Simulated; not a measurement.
# I2Ba2H2, PBE with spin-orbit coupling: a self-consistent calculation at fixed positions

Program: an electronic-structure code (development build), plane waves with its own PAW datasets. The cell is strained, with displaced atoms. It was generated, and needn't be a real material.

## Input

Lengths are in Å, energies in eV and positions fractional. Keys for the starting density, mixing and convergence are left out.

```yaml
crystal:
  lattice:
    - [4.619496, -0.118272, 0.005846]
    - [-0.118272, 4.630286, -0.091829]
    - [0.009609, -0.150945, 7.636359]
  atoms:
    - { symbol: I, position: [0.250813, 0.251735, 0.663273] }
    - { symbol: I, position: [0.770102, 0.758393, 0.34076] }
    - { symbol: Ba, position: [0.253922, 0.238138, 0.173807] }
    - { symbol: Ba, position: [0.75707, 0.761933, 0.815548] }
    - { symbol: H, position: [0.740871, 0.233669, 0.001461] }
    - { symbol: H, position: [0.247095, 0.742982, 0.997138] }
kpoints:
  mp_grid: { grid: [4, 4, 3], shift: [0.5, 0.5, 0.5] }
magnetization:
  noncollinear: true
  spin_orbit: true
scf:
  occupations: { method: fermi_dirac }
hamiltonian:
  pseudopotentials: { kind: paw_fr }
  xc: pbe
basis:
  ecutwfc: 420
```

## Result

- Free energy: -26979.4419 eV per cell, -4496.5736 eV per atom (its zero depends on the PAW datasets)
- Energy extrapolated to zero smearing: -26979.4419 eV per cell
- Valence electrons: 56
- k-points at the start of the run: 24
- Spin: spinor wavefunctions, with every site's spin moment under 0.01 μB

Electrons near each atom are the smooth valence density's integral over a sphere (radii in Å: I 1.40, Ba 1.40, H 0.66). The spheres may overlap, only waves up to 11 Å⁻¹ are summed, and the values aren't ionic charges.

| Atom | Electrons |
|---|---|
| I 1 | 15.18 |
| I 2 | 15.17 |
| Ba 3 | 7.36 |
| Ba 4 | 7.37 |
| H 5 | 0.64 |
| H 6 | 0.64 |

Long-wave Fourier components of the smooth valence density, as its integral over the cell times exp(-iG·r), in electrons:

| h k l | d, Å | Re | Im |
|---|---|---|---|
| 0 0 1 | 7.632 | -7.36 | 0.45 |
| 0 1 0 | 4.623 | 1.52 | -0.01 |
| 1 0 0 | 4.615 | 1.70 | -0.11 |
| 0 1 -1 | 4.025 | -11.7 | 0.09 |
| 1 0 1 | 3.951 | 10.9 | -1.58 |
| 1 0 -1 | 3.947 | -12.6 | 0.52 |
| 0 1 1 | 3.887 | 11.8 | -1.21 |
| 0 0 2 | 3.816 | -15.0 | -0.12 |
| 1 -1 0 | 3.353 | 28.6 | -0.97 |
| 1 1 0 | 3.186 | -27.0 | 2.52 |
| 1 -1 1 | 3.103 | -10.7 | 0.60 |
| 1 -1 -1 | 3.037 | -8.41 | 0.05 |
| 0 1 -2 | 3.002 | 23.1 | -0.45 |
| 1 1 -1 | 2.968 | 8.41 | -0.44 |

This state isn't known to be the ground state.
